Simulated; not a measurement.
# O8Cd4Sn2, PBE: a self-consistent calculation at fixed positions

Program: an electronic-structure code (development build), plane waves with its own PAW datasets. The cell is a slab in vacuum. It was generated, and needn't be a real material.

## Input

Lengths are in Å, energies in eV and positions fractional. Keys for the starting density, mixing and convergence are left out.

```yaml
crystal:
  lattice:
    - [3.235532, 0.0, 0.0]
    - [0.300818, -10.136969, 0.0]
    - [0.0, 0.0, 16.966066]
  atoms:
    - { symbol: O, position: [0.974001, 0.297379, 0.019814] }
    - { symbol: O, position: [0.019305, 0.698733, 0.102464] }
    - { symbol: O, position: [0.013793, 0.191012, 0.165281] }
    - { symbol: O, position: [0.019016, 0.835391, 0.268925] }
    - { symbol: Cd, position: [0.446985, 0.314985, 0.241428] }
    - { symbol: Cd, position: [0.462981, 0.685443, 0.193832] }
    - { symbol: Cd, position: [0.405162, 0.182591, 0.076154] }
    - { symbol: Cd, position: [0.534005, 0.824867, 0.034767] }
    - { symbol: Sn, position: [0.982881, 0.026201, 0.222294] }
    - { symbol: Sn, position: [0.085026, 0.485401, 0.053188] }
    - { symbol: O, position: [0.567783, 0.051211, 0.294744] }
    - { symbol: O, position: [0.472835, 0.948922, 0.149743] }
    - { symbol: O, position: [0.515389, 0.455498, 0.138054] }
    - { symbol: O, position: [0.564034, 0.555048, 0.32002] }
kpoints:
  mp_grid: { grid: [6, 2, 1], shift: [0.5, 0.0, 0.0] }
magnetization:
  spin_polarized: false
scf:
  occupations: { method: fermi_dirac }
  lower_state_search: "off"
hamiltonian:
  pseudopotentials: { kind: paw }
  xc: pbe
basis:
  ecutwfc: 420
```

## Result

- Free energy: -49591.6600 eV per cell, -3542.2614 eV per atom (its zero depends on the PAW datasets)
- Energy extrapolated to zero smearing: -49591.4874 eV per cell
- Valence electrons: 156
- k-points at the start of the run: 6
- Spin: not polarised

Electrons near each atom are the smooth valence density's integral over a sphere (radii in Å: O 0.95, Cd 1.40, Sn 1.40). The spheres may overlap, only waves up to 11 Å⁻¹ are summed, and the values aren't ionic charges.

| Atom | Electrons |
|---|---|
| O 1 | 5.62 |
| O 2 | 5.58 |
| O 3 | 5.77 |
| O 4 | 5.40 |
| Cd 5 | 18.51 |
| Cd 6 | 18.61 |
| Cd 7 | 18.97 |
| Cd 8 | 18.57 |
| Sn 9 | 13.00 |
| Sn 10 | 12.34 |
| O 11 | 5.65 |
| O 12 | 5.59 |
| O 13 | 5.63 |
| O 14 | 5.18 |

Long-wave Fourier components of the smooth valence density, as its integral over the cell times exp(-iG·r), in electrons:

| h k l | d, Å | Re | Im |
|---|---|---|---|
| 0 0 1 | 16.966 | 75.7 | -105 |
| 0 1 0 | 10.137 | 2.80 | -3.76 |
| 0 1 1 | 8.702 | -4.05 | -3.52 |
| 0 1 -1 | 8.702 | 4.65 | 3.11 |
| 0 0 2 | 8.483 | -19.6 | -64.1 |
| 0 1 2 | 6.506 | -5.67 | 3.14 |
| 0 1 -2 | 6.506 | -2.95 | 4.56 |
| 0 0 3 | 5.655 | -2.31 | -3.89 |
| 0 2 0 | 5.069 | -21.3 | -0.15 |
| 0 1 3 | 4.939 | 0.55 | 4.52 |
| 0 1 -3 | 4.939 | -2.07 | -5.66 |
| 0 2 1 | 4.856 | -25.9 | 14.1 |
| 0 2 -1 | 4.856 | -13.2 | -6.04 |
| 0 2 2 | 4.351 | -13.1 | 25.8 |

This state isn't known to be the ground state.
